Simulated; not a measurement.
# Na4S4Te4Ga, revPBE: a self-consistent calculation at fixed positions

Program: an electronic-structure code (development build), plane waves with its own PAW datasets. The cell is a known structure type with other elements put in, at an estimated volume. It was generated, and needn't be a real material.

## Input

Lengths are in Å, energies in eV and positions fractional. Keys for the starting density, mixing and convergence are left out.

```yaml
crystal:
  lattice:
    - [0.0, 5.287144, 5.287144]
    - [5.287144, 0.0, 5.287144]
    - [5.287144, 5.287144, 0.0]
  atoms:
    - { symbol: Na, position: [0.4025, 0.4025, 0.4025] }
    - { symbol: Na, position: [0.7925, 0.4025, 0.4025] }
    - { symbol: Na, position: [0.4025, 0.4025, 0.7925] }
    - { symbol: Na, position: [0.4025, 0.7925, 0.4025] }
    - { symbol: S, position: [0.6338, 0.6338, 0.6338] }
    - { symbol: S, position: [0.0986, 0.6338, 0.6338] }
    - { symbol: S, position: [0.6338, 0.6338, 0.0986] }
    - { symbol: S, position: [0.6338, 0.0986, 0.6338] }
    - { symbol: Te, position: [0.1372, 0.1372, 0.1372] }
    - { symbol: Te, position: [0.5884, 0.1372, 0.1372] }
    - { symbol: Te, position: [0.1372, 0.1372, 0.5884] }
    - { symbol: Te, position: [0.1372, 0.5884, 0.1372] }
    - { symbol: Ga, position: [0.0, 0.0, 0.0] }
kpoints:
  mp_grid: { grid: [3, 3, 3], shift: [0.0, 0.0, 0.0] }
magnetization:
  spin_polarized: false
scf:
  occupations: { method: fermi_dirac, width: 0.1259 }
  lower_state_search: "off"
hamiltonian:
  pseudopotentials: { kind: paw }
  xc: revpbe
basis:
  ecutwfc: 420
```

## Result

- Free energy: -41298.9089 eV per cell, -3176.8391 eV per atom (its zero depends on the PAW datasets)
- Energy extrapolated to zero smearing: -41298.5286 eV per cell
- Valence electrons: 137
- k-points at the start of the run: 4
- Spin: not polarised

Electrons near each atom are the smooth valence density's integral over a sphere (radii in Å: Na 1.40, S 1.32, Te 1.40, Ga 1.40). The spheres may overlap, only waves up to 11 Å⁻¹ are summed, and the values aren't ionic charges.

| Atom | Electrons |
|---|---|
| Na 1 | 8.72 |
| Na 2 | 8.72 |
| Na 3 | 8.72 |
| Na 4 | 8.72 |
| S 5 | 5.07 |
| S 6 | 5.07 |
| S 7 | 5.07 |
| S 8 | 5.07 |
| Te 9 | 14.07 |
| Te 10 | 14.07 |
| Te 11 | 14.07 |
| Te 12 | 14.07 |
| Ga 13 | 12.31 |

Long-wave Fourier components of the smooth valence density, as its integral over the cell times exp(-iG·r), in electrons:

| h k l | d, Å | Re | Im |
|---|---|---|---|
| 0 1 0 | 6.105 | 2.98 | -21.9 |
| 1 0 0 | 6.105 | 2.98 | -21.9 |
| 1 1 1 | 6.105 | 2.98 | 21.9 |
| 0 0 1 | 6.105 | 2.98 | -21.9 |
| 0 1 1 | 5.287 | 11.9 | 0.00 |
| 1 0 1 | 5.287 | 11.9 | 0.00 |
| 1 1 0 | 5.287 | 11.9 | 0.00 |
| 0 1 -1 | 3.739 | 14.5 | 0.00 |
| 1 0 -1 | 3.739 | 14.5 | 0.00 |
| 1 1 2 | 3.739 | 14.5 | 0.00 |
| 1 2 1 | 3.739 | 14.5 | 0.00 |
| 1 -1 0 | 3.739 | 14.5 | 0.00 |
| 2 1 1 | 3.739 | 14.5 | 0.00 |
| 1 2 2 | 3.188 | 4.17 | 16.9 |

This state isn't known to be the ground state.
